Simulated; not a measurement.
# Pt4As2Te4, a composed functional: a self-consistent calculation at fixed positions

Program: an electronic-structure code (development build), plane waves with its own PAW datasets. The cell is a known structure type with other elements put in, then strained and with its atoms displaced. It was generated, and needn't be a real material.

## Input

Lengths are in Å, energies in eV and positions fractional. Keys for the starting density, mixing and convergence are left out.

```yaml
crystal:
  lattice:
    - [1.974567, 3.406562, 0.007642]
    - [-1.82582, 3.320683, -0.031301]
    - [0.15623, -0.054797, 15.753319]
  atoms:
    - { symbol: Pt, position: [0.9668, 0.057069, 0.165377] }
    - { symbol: Pt, position: [0.967365, 0.998005, 0.670813] }
    - { symbol: Pt, position: [0.031733, 0.999589, 0.33886] }
    - { symbol: Pt, position: [0.990924, 0.931677, 0.851137] }
    - { symbol: As, position: [0.36249, 0.376917, 0.250108] }
    - { symbol: As, position: [0.666274, 0.669745, 0.743767] }
    - { symbol: Te, position: [0.394211, 0.307522, 0.588727] }
    - { symbol: Te, position: [0.701611, 0.621698, 0.089159] }
    - { symbol: Te, position: [0.336227, 0.315798, 0.915776] }
    - { symbol: Te, position: [0.597911, 0.703171, 0.4193] }
kpoints:
  mp_grid: { grid: [5, 6, 2], shift: [0.0, 0.5, 0.5] }
magnetization:
  spin_polarized: false
scf:
  occupations: { method: fermi_dirac }
  lower_state_search: "off"
hamiltonian:
  pseudopotentials: { kind: paw }
  xc: { exchange: r2scan, correlation: pbe }
basis:
  ecutwfc: 500
```

## Result

- Free energy: -87843.6835 eV per cell, -8784.3683 eV per atom (its zero depends on the PAW datasets)
- Energy extrapolated to zero smearing: -87843.6181 eV per cell
- Valence electrons: 166
- k-points at the start of the run: 30
- Spin: not polarised

Electrons near each atom are the smooth valence density's integral over a sphere (radii in Å: Pt 1.40, As 1.40, Te 1.40). The spheres may overlap, only waves up to 11 Å⁻¹ are summed, and the values aren't ionic charges.

| Atom | Electrons |
|---|---|
| Pt 1 | 17.59 |
| Pt 2 | 17.52 |
| Pt 3 | 17.45 |
| Pt 4 | 17.52 |
| As 5 | 14.38 |
| As 6 | 14.36 |
| Te 7 | 14.38 |
| Te 8 | 14.51 |
| Te 9 | 14.55 |
| Te 10 | 14.38 |

Long-wave Fourier components of the smooth valence density, as its integral over the cell times exp(-iG·r), in electrons:

| h k l | d, Å | Re | Im |
|---|---|---|---|
| 0 0 1 | 15.751 | 0.87 | -0.22 |
| 0 0 2 | 7.875 | -29.6 | 0.15 |
| 0 0 3 | 5.250 | 1.30 | 1.97 |
| 0 0 4 | 3.938 | -33.5 | 9.23 |
| 1 0 0 | 3.371 | 10.0 | 4.94 |
| 1 1 0 | 3.361 | 22.8 | 4.81 |
| 1 0 1 | 3.306 | 4.15 | 2.49 |
| 1 1 -1 | 3.292 | 6.41 | 9.09 |
| 1 0 -1 | 3.287 | 12.5 | 2.05 |
| 1 1 1 | 3.282 | -11.9 | -4.28 |
| 0 1 0 | 3.244 | 14.6 | 0.78 |
| 0 1 -1 | 3.191 | 2.56 | -5.29 |
| 0 1 1 | 3.164 | -9.88 | 1.16 |
| 0 0 5 | 3.150 | -8.58 | -0.58 |

This state isn't known to be the ground state.
